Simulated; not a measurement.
# S2Ag2O2La2, r2SCAN: a self-consistent calculation at fixed positions

Program: an electronic-structure code (development build), plane waves with its own PAW datasets. The cell is a crystal's, with a point defect. It was generated, and needn't be a real material. It carries a charge of -2 e.

## Input

Lengths are in Å, energies in eV and positions fractional. Keys for the starting density, mixing and convergence are left out.

```yaml
crystal:
  lattice:
    - [4.071561, 0.056111, 0.004618]
    - [0.056111, 4.120865, 0.042028]
    - [0.010308, 0.093799, 9.101204]
  atoms:
    - { symbol: S, position: [0.763804, 0.227502, 0.494569] }
    - { symbol: Ag, position: [0.32275, 0.702455, 0.489939] }
    - { symbol: O, position: [0.715656, 0.202944, 0.988558] }
    - { symbol: O, position: [0.317444, 0.769359, 0.02247] }
    - { symbol: S, position: [0.234725, 0.295612, 0.687645] }
    - { symbol: Ag, position: [0.749519, 0.719752, 0.327393] }
    - { symbol: La, position: [0.293721, 0.338753, 0.156128] }
    - { symbol: La, position: [0.760969, 0.749794, 0.884677] }
kpoints:
  mp_grid: { grid: [5, 5, 2], shift: [0.0, 0.5, 0.5] }
magnetization:
  spin_polarized: false
scf:
  occupations: { method: fermi_dirac }
  lower_state_search: "off"
hamiltonian:
  pseudopotentials: { kind: paw }
  xc: r2scan
total_charge: -2
basis:
  ecutwfc: 500
```

## Result

- Free energy: -30668.2749 eV per cell, -3833.5344 eV per atom (its zero depends on the PAW datasets)
- Energy extrapolated to zero smearing: -30668.2490 eV per cell
- Valence electrons: 86
- k-points at the start of the run: 25
- Spin: not polarised

Electrons near each atom are the smooth valence density's integral over a sphere (radii in Å: S 1.32, Ag 1.40, O 0.95, La 1.40). The spheres may overlap, only waves up to 11 Å⁻¹ are summed, and the values aren't ionic charges.

| Atom | Electrons |
|---|---|
| S 1 | 5.44 |
| Ag 2 | 18.42 |
| O 3 | 5.81 |
| O 4 | 5.84 |
| S 5 | 5.47 |
| Ag 6 | 18.58 |
| La 7 | 8.48 |
| La 8 | 8.52 |

Long-wave Fourier components of the smooth valence density, as the integral over the cell of the density times exp(-iG·r), in electrons:

| h k l | d, Å | Re | Im |
|---|---|---|---|
| 0 0 1 | 9.100 | -9.90 | -14.3 |
| 0 0 2 | 4.550 | 16.5 | 12.0 |
| 0 1 0 | 4.119 | -9.00 | 22.6 |
| 1 0 0 | 4.070 | -10.5 | 2.09 |
| 0 1 1 | 3.782 | 16.1 | -9.70 |
| 0 1 -1 | 3.724 | -4.42 | -17.9 |
| 1 0 1 | 3.718 | 8.68 | 8.08 |
| 1 0 -1 | 3.713 | -4.23 | 3.15 |
| 0 1 2 | 3.085 | -17.9 | 6.36 |
| 1 0 2 | 3.036 | -28.6 | -10.7 |
| 0 0 3 | 3.033 | 2.22 | -0.66 |
| 1 0 -2 | 3.031 | 12.7 | -12.3 |
| 0 1 -2 | 3.023 | 20.2 | 5.94 |
| 1 1 0 | 2.936 | 1.44 | -0.72 |

This state isn't known to be the ground state.
